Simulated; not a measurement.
# ZnF6Sn, PBEsol: a self-consistent calculation at fixed positions

Program: an electronic-structure code (development build), plane waves with its own PAW datasets. The cell is strained, with displaced atoms. It was generated, and needn't be a real material.

## Input

Lengths are in Å, energies in eV and positions fractional. Keys for the starting density, mixing and convergence are left out.

```yaml
crystal:
  lattice:
    - [5.266808, 0.010352, -0.091363]
    - [-2.624439, 4.476215, 0.11599]
    - [-2.710995, 1.560224, 4.596218]
  atoms:
    - { symbol: Zn, position: [0.515357, 0.500394, 0.504698] }
    - { symbol: F, position: [0.417364, 0.985612, 0.245516] }
    - { symbol: F, position: [0.013452, 0.190218, 0.250889] }
    - { symbol: F, position: [0.801351, 0.575458, 0.246886] }
    - { symbol: F, position: [0.579783, 0.019584, 0.749635] }
    - { symbol: F, position: [0.976509, 0.807436, 0.75485] }
    - { symbol: F, position: [0.188405, 0.416368, 0.756482] }
    - { symbol: Sn, position: [0.999287, 0.995831, 0.003457] }
kpoints:
  mp_grid: { grid: [4, 4, 4], shift: [0.0, 0.0, 0.5] }
magnetization:
  spin_polarized: false
scf:
  occupations: { method: fermi_dirac }
  lower_state_search: "off"
hamiltonian:
  pseudopotentials: { kind: paw }
  xc: pbesol
basis:
  ecutwfc: 420
```

## Result

- Free energy: -14033.7086 eV per cell, -1754.2136 eV per atom (its zero depends on the PAW datasets)
- Energy extrapolated to zero smearing: -14033.7086 eV per cell
- Valence electrons: 68
- k-points at the start of the run: 32
- Spin: not polarised

Electrons near each atom are the smooth valence density's integral over a sphere (radii in Å: Zn 1.40, F 0.96, Sn 1.40). The spheres may overlap, only waves up to 11 Å⁻¹ are summed, and the values aren't ionic charges.

| Atom | Electrons |
|---|---|
| Zn 1 | 10.51 |
| F 2 | 6.70 |
| F 3 | 6.66 |
| F 4 | 6.69 |
| F 5 | 6.69 |
| F 6 | 6.68 |
| F 7 | 6.70 |
| Sn 8 | 13.05 |

Long-wave Fourier components of the smooth valence density, as the integral over the cell of the density times exp(-iG·r), in electrons:

| h k l | d, Å | Re | Im |
|---|---|---|---|
| 0 0 1 | 4.523 | 1.32 | 0.06 |
| 1 -1 -1 | 4.357 | 6.80 | 0.43 |
| 1 0 0 | 4.294 | 6.45 | 1.39 |
| 0 1 0 | 4.214 | 6.42 | -0.19 |
| 1 0 -1 | 3.803 | 14.6 | -0.81 |
| 0 1 1 | 3.794 | 14.2 | -0.06 |
| 1 -1 0 | 3.689 | 14.5 | -1.17 |
| 1 -1 -2 | 2.778 | 19.2 | -0.50 |
| 1 0 1 | 2.701 | 18.7 | -1.05 |
| 0 1 -1 | 2.664 | 18.5 | 0.65 |
| 2 -1 -1 | 2.632 | 1.10 | -1.86 |
| 1 1 0 | 2.603 | 1.56 | -0.83 |
| 1 -2 -1 | 2.592 | 1.81 | -0.79 |
| 0 1 2 | 2.354 | -5.22 | 0.34 |

This state isn't known to be the ground state.
